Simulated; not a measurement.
# Y2CuO4, PBE +U: a self-consistent calculation at fixed positions

Program: an electronic-structure code (development build), plane waves with its own PAW datasets. The cell is a known structure type with other elements put in, then strained and with its atoms displaced. It was generated, and needn't be a real material.

## Input

Lengths are in Å, energies in eV and positions fractional. Keys for the starting density, mixing and convergence are left out.

```yaml
crystal:
  lattice:
    - [-0.054405, 3.704185, -0.078866]
    - [3.726388, -0.054405, 0.05835]
    - [1.747492, 1.944507, -5.526773]
  atoms:
    - { symbol: "Y", position: [0.324523, 0.33659, 0.286431] }
    - { symbol: "Y", position: [0.638241, 0.667777, 0.694086] }
    - { symbol: Cu, position: [0.002699, 0.014578, 0.001172] }
    - { symbol: O, position: [0.745894, 0.275373, 0.464582] }
    - { symbol: O, position: [0.253478, 0.705293, 0.510132] }
    - { symbol: O, position: [0.49581, 0.968285, 0.015871] }
    - { symbol: O, position: [0.992183, 0.510711, 0.990941] }
kpoints:
  mp_grid: { grid: [5, 5, 3], shift: [0.0, 0.0, 0.5] }
magnetization:
  spin_polarized: false
scf:
  occupations: { method: fermi_dirac }
hamiltonian:
  pseudopotentials: { kind: paw }
  xc: pbe
  hubbard:
    projectors: all-electron-ortho-atomic
    sites: [{ species: Cu, l: d, u: 6.19, j: 0.98 }]
basis:
  ecutwfc: 420
```

## Result

- Free energy: -16598.2420 eV per cell, -2371.1774 eV per atom (its zero depends on the PAW datasets)
- Energy extrapolated to zero smearing: -16598.2334 eV per cell
- Valence electrons: 65
- k-points at the start of the run: 38
- Spin: not polarised

Electrons near each atom are the smooth valence density's integral over a sphere (radii in Å: Y 1.40, Cu 1.40, O 0.95). The spheres may overlap, only waves up to 11 Å⁻¹ are summed, and the values aren't ionic charges.

| Atom | Electrons |
|---|---|
| Y 1 | 9.41 |
| Y 2 | 9.29 |
| Cu 3 | 19.83 |
| O 4 | 5.84 |
| O 5 | 5.84 |
| O 6 | 5.77 |
| O 7 | 5.77 |

Eigenvalues of the Hubbard occupation matrices (for one spin):

- Cu 3 3d: 0.80 0.97 0.99 0.99 0.99

Long-wave Fourier components of the smooth valence density, as its integral over the cell times exp(-iG·r), in electrons:

| h k l | d, Å | Re | Im |
|---|---|---|---|
| 0 0 1 | 5.511 | 12.4 | -1.57 |
| 0 1 0 | 3.561 | 6.70 | -0.16 |
| 1 0 1 | 3.554 | 9.16 | -0.76 |
| 0 1 1 | 3.495 | 7.52 | -1.29 |
| 1 0 0 | 3.464 | 8.33 | -0.98 |
| 0 0 2 | 2.755 | 22.5 | -0.23 |
| 1 0 2 | 2.664 | 19.4 | 2.55 |
| 1 -1 0 | 2.663 | 6.35 | 2.95 |
| 0 1 -1 | 2.656 | 25.4 | -0.15 |
| 1 1 1 | 2.588 | 5.79 | -1.99 |
| 0 1 2 | 2.576 | 21.8 | -0.63 |
| 1 0 -1 | 2.554 | 20.7 | -0.15 |
| 1 -1 1 | 2.448 | 10.1 | 0.86 |
| 1 1 2 | 2.350 | 11.7 | -0.62 |

This state isn't known to be the ground state.
